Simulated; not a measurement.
# Na2As4Ca2Cs4, a composed functional: a self-consistent calculation at fixed positions

Program: an electronic-structure code (development build), plane waves with its own PAW datasets. The cell is a known structure type with other elements put in, at an estimated volume. It was generated, and needn't be a real material.

## Input

Lengths are in Å, energies in eV and positions fractional. Keys for the starting density, mixing and convergence are left out.

```yaml
crystal:
  lattice:
    - [0.0, 0.0, 7.063831]
    - [7.051334, 0.0, 0.0]
    - [3.525667, 7.960596, -3.531916]
  atoms:
    - { symbol: Na, position: [0.25, 0.0, 0.0] }
    - { symbol: Na, position: [0.75, 0.0, 0.0] }
    - { symbol: As, position: [0.60102, 0.61508, 0.20204] }
    - { symbol: As, position: [0.39898, 0.38492, 0.79796] }
    - { symbol: As, position: [0.89898, 0.81712, 0.79796] }
    - { symbol: As, position: [0.10102, 0.18288, 0.20204] }
    - { symbol: Ca, position: [0.75, 0.5, 0.0] }
    - { symbol: Ca, position: [0.25, 0.5, 0.0] }
    - { symbol: Cs, position: [0.8239, 0.41513, 0.6478] }
    - { symbol: Cs, position: [0.1761, 0.58487, 0.3522] }
    - { symbol: Cs, position: [0.6761, 0.06293, 0.3522] }
    - { symbol: Cs, position: [0.3239, 0.93707, 0.6478] }
kpoints:
  mp_grid: { grid: [3, 3, 3], shift: [0.0, 0.0, 0.0] }
magnetization:
  spin_polarized: false
scf:
  occupations: { method: fermi_dirac }
  lower_state_search: "off"
hamiltonian:
  pseudopotentials: { kind: paw }
  xc: { exchange: r2scan, correlation: pbe }
basis:
  ecutwfc: 500
```

## Result

- Free energy: -48826.8177 eV per cell, -4068.9015 eV per atom (its zero depends on the PAW datasets)
- Energy extrapolated to zero smearing: -48826.5920 eV per cell
- Valence electrons: 134
- k-points at the start of the run: 8
- Spin: not polarised

Electrons near each atom are the smooth valence density's integral over a sphere (radii in Å: Na 1.40, As 1.40, Ca 1.40, Cs 1.40). The spheres may overlap, only waves up to 11 Å⁻¹ are summed, and the values aren't ionic charges.

| Atom | Electrons |
|---|---|
| Na 1 | 8.26 |
| Na 2 | 8.26 |
| As 3 | 14.07 |
| As 4 | 14.07 |
| As 5 | 14.07 |
| As 6 | 14.07 |
| Ca 7 | 8.54 |
| Ca 8 | 8.54 |
| Cs 9 | 6.71 |
| Cs 10 | 6.71 |
| Cs 11 | 6.71 |
| Cs 12 | 6.71 |

Long-wave Fourier components of the smooth valence density, as its integral over the cell times exp(-iG·r), in electrons:

| h k l | d, Å | Re | Im |
|---|---|---|---|
| 0 0 1 | 7.961 | 33.9 | 0.00 |
| 0 1 0 | 6.447 | -9.13 | 0.00 |
| 0 1 1 | 6.447 | -9.13 | 0.00 |
| 0 1 2 | 4.240 | 2.77 | 0.00 |
| 0 1 -1 | 4.240 | 2.77 | 0.00 |
| 1 1 1 | 4.228 | -30.1 | 0.00 |
| 1 1 -1 | 4.228 | 30.1 | 0.00 |
| 1 -1 0 | 4.228 | 30.1 | 0.00 |
| 1 -1 -2 | 4.228 | -30.1 | 0.00 |
| 0 0 2 | 3.980 | -16.4 | 0.00 |
| 2 0 -1 | 3.532 | 34.0 | 0.00 |
| 0 2 1 | 3.526 | -29.8 | 0.00 |
| 2 0 0 | 3.228 | -21.2 | 0.00 |
| 2 0 -2 | 3.228 | -21.2 | 0.00 |

This state isn't known to be the ground state.
